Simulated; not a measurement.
# O6Ba2YRu, r2SCAN: a self-consistent calculation at fixed positions

Program: an electronic-structure code (development build), plane waves with its own PAW datasets. The cell is disordered. It was generated, and needn't be a real material.

## Input

Lengths are in Å, energies in eV and positions fractional. Keys for the starting density, mixing and convergence are left out.

```yaml
crystal:
  lattice:
    - [5.377062, -1.033714, 0.885089]
    - [-0.183147, 5.85957, -0.540488]
    - [0.106386, -1.098988, 5.413964]
  atoms:
    - { symbol: O, position: [0.611722, 0.508292, 0.326601] }
    - { symbol: O, position: [0.051554, 0.901301, 0.07786] }
    - { symbol: O, position: [0.457146, 0.733208, 0.348244] }
    - { symbol: O, position: [0.21527, 0.762065, 0.207585] }
    - { symbol: O, position: [0.91499, 0.982321, 0.869907] }
    - { symbol: O, position: [0.893759, 0.697179, 0.363991] }
    - { symbol: Ba, position: [0.133695, 0.339404, 0.30487] }
    - { symbol: Ba, position: [0.412829, 0.135717, 0.673643] }
    - { symbol: "Y", position: [0.902719, 0.492326, 0.904615] }
    - { symbol: Ru, position: [0.526882, 0.755234, 0.88912] }
kpoints:
  mp_grid: { grid: [4, 3, 4], shift: [0.0, 0.5, 0.5] }
magnetization:
  spin_polarized: false
scf:
  occupations: { method: fermi_dirac }
  lower_state_search: "off"
hamiltonian:
  pseudopotentials: { kind: paw }
  xc: r2scan
basis:
  ecutwfc: 500
```

## Result

- Free energy: -25076.2720 eV per cell, -2507.6272 eV per atom (its zero depends on the PAW datasets)
- Energy extrapolated to zero smearing: -25076.1930 eV per cell
- Valence electrons: 83
- k-points at the start of the run: 24
- Spin: not polarised

Electrons near each atom are the smooth valence density's integral over a sphere (radii in Å: O 0.95, Ba 1.40, Y 1.40, Ru 1.40). The spheres may overlap, only waves up to 11 Å⁻¹ are summed, and the values aren't ionic charges.

| Atom | Electrons |
|---|---|
| O 1 | 5.52 |
| O 2 | 5.57 |
| O 3 | 5.51 |
| O 4 | 5.58 |
| O 5 | 5.51 |
| O 6 | 5.46 |
| Ba 7 | 7.51 |
| Ba 8 | 7.45 |
| Y 9 | 8.89 |
| Ru 10 | 14.84 |

Long-wave Fourier components of the smooth valence density, as its integral over the cell times exp(-iG·r), in electrons:

| h k l | d, Å | Re | Im |
|---|---|---|---|
| 0 1 0 | 5.544 | -4.56 | 22.6 |
| 1 0 0 | 5.331 | -1.85 | -0.43 |
| 0 0 1 | 5.225 | 12.5 | -4.29 |
| 0 1 -1 | 4.396 | -0.75 | 0.82 |
| 1 -1 0 | 4.245 | 4.30 | 1.85 |
| 1 0 1 | 4.063 | -1.82 | -3.77 |
| 1 -1 1 | 3.969 | -4.94 | 4.06 |
| 1 1 0 | 3.537 | -1.19 | -14.0 |
| 1 0 -1 | 3.470 | 12.6 | 9.18 |
| 0 1 1 | 3.399 | 10.5 | 17.2 |
| 1 1 -1 | 3.010 | 3.46 | 2.94 |
| 1 -1 -1 | 2.878 | 4.07 | 5.14 |
| 1 1 1 | 2.854 | 6.29 | -12.5 |
| 0 2 0 | 2.772 | -7.09 | 2.47 |

This state isn't known to be the ground state.
